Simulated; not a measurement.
# Cu8Sr8, r2SCAN: a self-consistent calculation at fixed positions

Program: an electronic-structure code (development build), plane waves with its own PAW datasets. The cell is a known structure type with other elements put in, then strained and with its atoms displaced. It was generated, and needn't be a real material.

## Input

Lengths are in Å, energies in eV and positions fractional. Keys for the starting density, mixing and convergence are left out.

```yaml
crystal:
  lattice:
    - [-0.055166, 0.026335, 6.656818]
    - [5.808846, -5.873809, 3.259617]
    - [5.327672, 5.337469, -3.352744]
  atoms:
    - { symbol: Cu, position: [0.567637, 0.148268, 0.063229] }
    - { symbol: Cu, position: [0.227166, 0.449633, 0.152489] }
    - { symbol: Cu, position: [0.151021, 0.328339, 0.441644] }
    - { symbol: Cu, position: [0.982013, 0.069811, 0.328573] }
    - { symbol: Cu, position: [0.448415, 0.835724, 0.956324] }
    - { symbol: Cu, position: [0.787434, 0.555066, 0.831735] }
    - { symbol: Cu, position: [0.857343, 0.652032, 0.554436] }
    - { symbol: Cu, position: [0.980767, 0.950195, 0.654338] }
    - { symbol: Sr, position: [0.956011, 0.208259, 0.963782] }
    - { symbol: Sr, position: [0.66396, 0.548502, 0.213659] }
    - { symbol: Sr, position: [0.690802, 0.313201, 0.542048] }
    - { symbol: Sr, position: [0.509022, 0.949687, 0.313611] }
    - { symbol: Sr, position: [0.045648, 0.789608, 0.045706] }
    - { symbol: Sr, position: [0.350529, 0.460529, 0.798147] }
    - { symbol: Sr, position: [0.335138, 0.701166, 0.459332] }
    - { symbol: Sr, position: [0.470008, 0.038555, 0.689791] }
kpoints:
  mp_grid: { grid: [3, 2, 3], shift: [0.5, 0.5, 0.5] }
magnetization:
  spin_polarized: false
scf:
  occupations: { method: fermi_dirac }
  lower_state_search: "off"
hamiltonian:
  pseudopotentials: { kind: paw }
  xc: r2scan
basis:
  ecutwfc: 500
```

## Result

- Free energy: -81485.4701 eV per cell, -5092.8419 eV per atom (its zero depends on the PAW datasets)
- Energy extrapolated to zero smearing: -81485.2862 eV per cell
- Valence electrons: 232
- k-points at the start of the run: 9
- Spin: not polarised

Electrons near each atom are the smooth valence density's integral over a sphere (radii in Å: Cu 1.40, Sr 1.40). The spheres may overlap, only waves up to 11 Å⁻¹ are summed, and the values aren't ionic charges.

| Atom | Electrons |
|---|---|
| Cu 1 | 18.31 |
| Cu 2 | 18.30 |
| Cu 3 | 18.30 |
| Cu 4 | 18.30 |
| Cu 5 | 18.30 |
| Cu 6 | 18.31 |
| Cu 7 | 18.35 |
| Cu 8 | 18.25 |
| Sr 9 | 8.11 |
| Sr 10 | 8.17 |
| Sr 11 | 8.10 |
| Sr 12 | 8.15 |
| Sr 13 | 8.10 |
| Sr 14 | 8.10 |
| Sr 15 | 8.14 |
| Sr 16 | 8.10 |

Long-wave Fourier components of the smooth valence density, as the integral over the cell of the density times exp(-iG·r), in electrons:

| h k l | d, Å | Re | Im |
|---|---|---|---|
| 0 1 0 | 8.289 | -1.17 | -0.38 |
| 0 0 1 | 7.531 | -1.35 | -3.12 |
| 1 0 -1 | 5.749 | -16.1 | -4.27 |
| 1 0 0 | 5.739 | 14.4 | 4.76 |
| 1 1 -1 | 5.705 | -11.9 | 5.74 |
| 1 1 0 | 5.668 | -14.7 | -2.22 |
| 0 1 -1 | 5.599 | 25.5 | 5.15 |
| 0 1 1 | 5.549 | -24.8 | -0.90 |
| 0 2 0 | 4.144 | 23.6 | -5.99 |
| 1 -1 0 | 4.127 | 8.77 | 6.85 |
| 1 -1 -1 | 4.120 | -72.7 | 1.74 |
| 1 2 -1 | 4.072 | 14.1 | -3.09 |
| 1 2 0 | 4.049 | 62.4 | -0.54 |
| 1 0 -2 | 3.910 | -10.1 | -3.88 |

This state isn't known to be the ground state.
